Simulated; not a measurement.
# ReCaSr2O6, r2SCAN +U with spin-orbit coupling: a self-consistent calculation at fixed positions

Program: an electronic-structure code (development build), plane waves with its own PAW datasets. The cell is a known structure type with other elements put in, at an estimated volume. It was generated, and needn't be a real material.

## Input

Lengths are in Å, energies in eV and positions fractional. Keys for the starting density, mixing and convergence are left out.

```yaml
crystal:
  lattice:
    - [0.0, 4.22848414, 4.22848414]
    - [4.22848414, 0.0, 4.22848414]
    - [4.22848414, 4.22848414, 0.0]
  atoms:
    - { symbol: Re, position: [0.0, 0.0, 0.0] }
    - { symbol: Ca, position: [0.5, 0.5, 0.5] }
    - { symbol: Sr, position: [0.25, 0.25, 0.25] }
    - { symbol: Sr, position: [0.75, 0.75, 0.75] }
    - { symbol: O, position: [0.76960016, 0.23039984, 0.23039984] }
    - { symbol: O, position: [0.23039984, 0.76960016, 0.76960016] }
    - { symbol: O, position: [0.23039984, 0.76960016, 0.23039984] }
    - { symbol: O, position: [0.76960016, 0.23039984, 0.76960016] }
    - { symbol: O, position: [0.23039984, 0.23039984, 0.76960016] }
    - { symbol: O, position: [0.76960016, 0.76960016, 0.23039984] }
kpoints:
  mp_grid: { grid: [4, 4, 4], shift: [0.0, 0.0, 0.0] }
magnetization:
  noncollinear: true
  spin_orbit: true
scf:
  occupations: { method: fermi_dirac }
hamiltonian:
  pseudopotentials: { kind: paw_fr }
  xc: r2scan
  hubbard:
    projectors: all-electron-ortho-atomic
    sites: [{ species: Re, l: d, u: 3.39, j: 0.6 }]
basis:
  ecutwfc: 500
```

## Result

- Free energy: -23197.9665 eV per cell, -2319.7966 eV per atom (its zero depends on the PAW datasets)
- Energy extrapolated to zero smearing: -23197.8929 eV per cell
- Valence electrons: 81
- k-points at the start of the run: 8
- Spin: spinor wavefunctions, with every site's spin moment under 0.01 μB

Electrons near each atom are the smooth valence density's integral over a sphere (radii in Å: Re 1.40, Ca 1.40, Sr 1.40, O 0.95). The spheres may overlap, only waves up to 11 Å⁻¹ are summed, and the values aren't ionic charges.

| Atom | Electrons |
|---|---|
| Re 1 | 14.35 |
| Ca 2 | 8.76 |
| Sr 3 | 7.89 |
| Sr 4 | 7.89 |
| O 5 | 5.71 |
| O 6 | 5.71 |
| O 7 | 5.71 |
| O 8 | 5.71 |
| O 9 | 5.71 |
| O 10 | 5.71 |

Eigenvalues of the Hubbard occupation matrices (spin and orbital together):

- Re 1 5d: 0.37 0.37 0.42 0.42 0.42 0.42 0.56 0.56 0.56 0.56

Long-wave Fourier components of the smooth valence density, as its integral over the cell times exp(-iG·r), in electrons:

| h k l | d, Å | Re | Im |
|---|---|---|---|
| 0 0 1 | 4.883 | 7.71 | 0.00 |
| 0 1 0 | 4.883 | 7.71 | 0.00 |
| 1 0 0 | 4.883 | 7.71 | 0.00 |
| 1 1 1 | 4.883 | 7.71 | 0.00 |
| 0 1 1 | 4.229 | 16.0 | 0.00 |
| 1 0 1 | 4.229 | 16.0 | 0.00 |
| 1 1 0 | 4.229 | 16.0 | 0.00 |
| 0 1 -1 | 2.990 | 14.2 | 0.00 |
| 1 0 -1 | 2.990 | 14.2 | 0.00 |
| 1 1 2 | 2.990 | 14.2 | 0.00 |
| 1 2 1 | 2.990 | 14.2 | 0.00 |
| 1 -1 0 | 2.990 | 14.2 | 0.00 |
| 2 1 1 | 2.990 | 14.2 | 0.00 |
| 0 1 2 | 2.550 | 0.78 | 0.00 |

A later search on this cell and these settings reached a state 30 meV per atom lower, so the state above isn't the ground state.
